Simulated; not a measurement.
# SrAs4Ir6, r2SCAN: a self-consistent calculation at fixed positions

Program: an electronic-structure code (development build), plane waves with its own PAW datasets. The cell is a known structure type with other elements put in, at an estimated volume. It was generated, and needn't be a real material.

## Input

Lengths are in Å, energies in eV and positions fractional. Keys for the starting density, mixing and convergence are left out.

```yaml
crystal:
  lattice:
    - [7.246034, 0.0, 0.0]
    - [-3.623017, 6.275252, 0.0]
    - [0.0, 0.0, 3.839976]
  atoms:
    - { symbol: Sr, position: [0.0, 0.0, 0.0] }
    - { symbol: As, position: [0.8095, 0.1905, 0.5] }
    - { symbol: As, position: [0.381, 0.1905, 0.5] }
    - { symbol: As, position: [0.8095, 0.619, 0.5] }
    - { symbol: Ir, position: [0.5347, 0.4653, 0.0] }
    - { symbol: Ir, position: [0.9306, 0.4653, 0.0] }
    - { symbol: Ir, position: [0.5347, 0.0694, 0.0] }
    - { symbol: As, position: [0.3333, 0.6667, 0.0] }
    - { symbol: Ir, position: [0.2022, 0.7978, 0.5] }
    - { symbol: Ir, position: [0.5956, 0.7978, 0.5] }
    - { symbol: Ir, position: [0.2022, 0.4044, 0.5] }
kpoints:
  mp_grid: { grid: [3, 3, 5], shift: [0.0, 0.0, 0.0] }
magnetization:
  spin_polarized: false
scf:
  occupations: { method: fermi_dirac, width: 0.0338 }
  lower_state_search: "off"
hamiltonian:
  pseudopotentials: { kind: paw }
  xc: r2scan
basis:
  ecutwfc: 500
```

## Result

- Free energy: -94708.7677 eV per cell, -8609.8880 eV per atom (its zero depends on the PAW datasets)
- Energy extrapolated to zero smearing: -94708.7560 eV per cell
- Valence electrons: 172
- k-points at the start of the run: 12
- Spin: not polarised

Electrons near each atom are the smooth valence density's integral over a sphere (radii in Å: Sr 1.40, As 1.40, Ir 1.40). The spheres may overlap, only waves up to 11 Å⁻¹ are summed, and the values aren't ionic charges.

| Atom | Electrons |
|---|---|
| Sr 1 | 8.20 |
| As 2 | 14.55 |
| As 3 | 14.55 |
| As 4 | 14.55 |
| Ir 5 | 16.14 |
| Ir 6 | 16.14 |
| Ir 7 | 16.14 |
| As 8 | 14.84 |
| Ir 9 | 16.24 |
| Ir 10 | 16.24 |
| Ir 11 | 16.24 |

Long-wave Fourier components of the smooth valence density, as its integral over the cell times exp(-iG·r), in electrons:

| h k l | d, Å | Re | Im |
|---|---|---|---|
| 0 1 0 | 6.275 | -17.7 | 3.05 |
| 1 0 0 | 6.275 | -17.7 | -3.05 |
| 1 -1 0 | 6.275 | -17.7 | 3.05 |
| 0 0 1 | 3.840 | -17.1 | 0.00 |
| 1 1 0 | 3.623 | -5.70 | 0.00 |
| 2 -1 0 | 3.623 | -5.70 | 0.01 |
| 1 -2 0 | 3.623 | -5.70 | 0.01 |
| 0 1 1 | 3.275 | -9.02 | -2.16 |
| 0 1 -1 | 3.275 | -9.02 | -2.16 |
| 1 0 1 | 3.275 | -9.02 | 2.16 |
| 1 0 -1 | 3.275 | -9.02 | 2.16 |
| 1 -1 1 | 3.275 | -9.02 | -2.16 |
| 1 -1 -1 | 3.275 | -9.02 | -2.16 |
| 0 2 0 | 3.138 | -2.54 | -10.8 |

This state isn't known to be the ground state.
